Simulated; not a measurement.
# ReBe, r2SCANh: a self-consistent calculation at fixed positions

Program: an electronic-structure code (development build), plane waves with its own PAW datasets. The cell is a known structure type with other elements put in, at an estimated volume. It was generated, and needn't be a real material.

## Input

Lengths are in Å, energies in eV and positions fractional. Keys for the starting density, mixing and convergence are left out.

```yaml
crystal:
  lattice:
    - [2.79431057, 0.0, 0.0]
    - [-1.39715529, 2.41994395, 0.0]
    - [0.0, 0.0, 2.76656714]
  atoms:
    - { symbol: Re, position: [0.0, 0.0, 0.0], spin: 2.0 }
    - { symbol: Be, position: [0.3333, 0.6667, 0.5] }
kpoints:
  mp_grid: { grid: [5, 5, 4], shift: [0, 0, 0] }
magnetization:
  spin_polarized: true
scf:
  occupations: { method: methfessel_paxton, width: 0.0132 }
hamiltonian:
  pseudopotentials: { kind: paw }
  xc: r2scanh
basis:
  ecutwfc: 500
```

## Result

The hybrid ran on the mesh above. Its free energy and density were then corrected to a 7×7×6 mesh, by adding the change that an r2SCAN run showed between the two meshes.

- Free energy: -10970.3198 eV per cell, -5485.1599 eV per atom (its zero depends on the PAW datasets)
- Valence electrons: 17
- k-points at the start of the run: 27
- Spin: collinear
- Total spin moment of the cell: about 0.0 μB

Electrons near each atom are the smooth valence density's integral over a sphere (radii in Å: Re 1.40, Be 1.31). The spheres may overlap, only waves up to 11 Å⁻¹ are summed, and the values aren't ionic charges. The spin moments are the program's own, from other spheres that don't overlap.

| Atom | Electrons | Spin moment, μB |
|---|---|---|
| Re 1 | 14.57 | 0.02 |
| Be 2 | 4.20 | -0.01 |

Long-wave Fourier components of the smooth valence density, as its integral over the cell times exp(-iG·r), in electrons:

| h k l | d, Å | Re | Im |
|---|---|---|---|
| 0 0 1 | 2.767 | 6.92 | 0.00 |
| 0 1 0 | 2.420 | 6.14 | 0.34 |
| 1 0 0 | 2.420 | 6.14 | -0.34 |
| 1 -1 0 | 2.420 | 6.14 | 0.34 |
| 0 1 1 | 1.821 | 3.72 | 0.00 |
| 0 1 -1 | 1.821 | 3.72 | 0.00 |
| 1 0 1 | 1.821 | 3.72 | 0.00 |
| 1 0 -1 | 1.821 | 3.72 | 0.00 |
| 1 -1 1 | 1.821 | 3.72 | 0.00 |
| 1 -1 -1 | 1.821 | 3.72 | 0.00 |
| 1 1 0 | 1.397 | 1.79 | 0.00 |
| 1 -2 0 | 1.397 | 1.79 | 0.00 |
| 2 -1 0 | 1.397 | 1.79 | 0.00 |
| 0 0 2 | 1.383 | 1.58 | 0.00 |

This state isn't known to be the ground state.
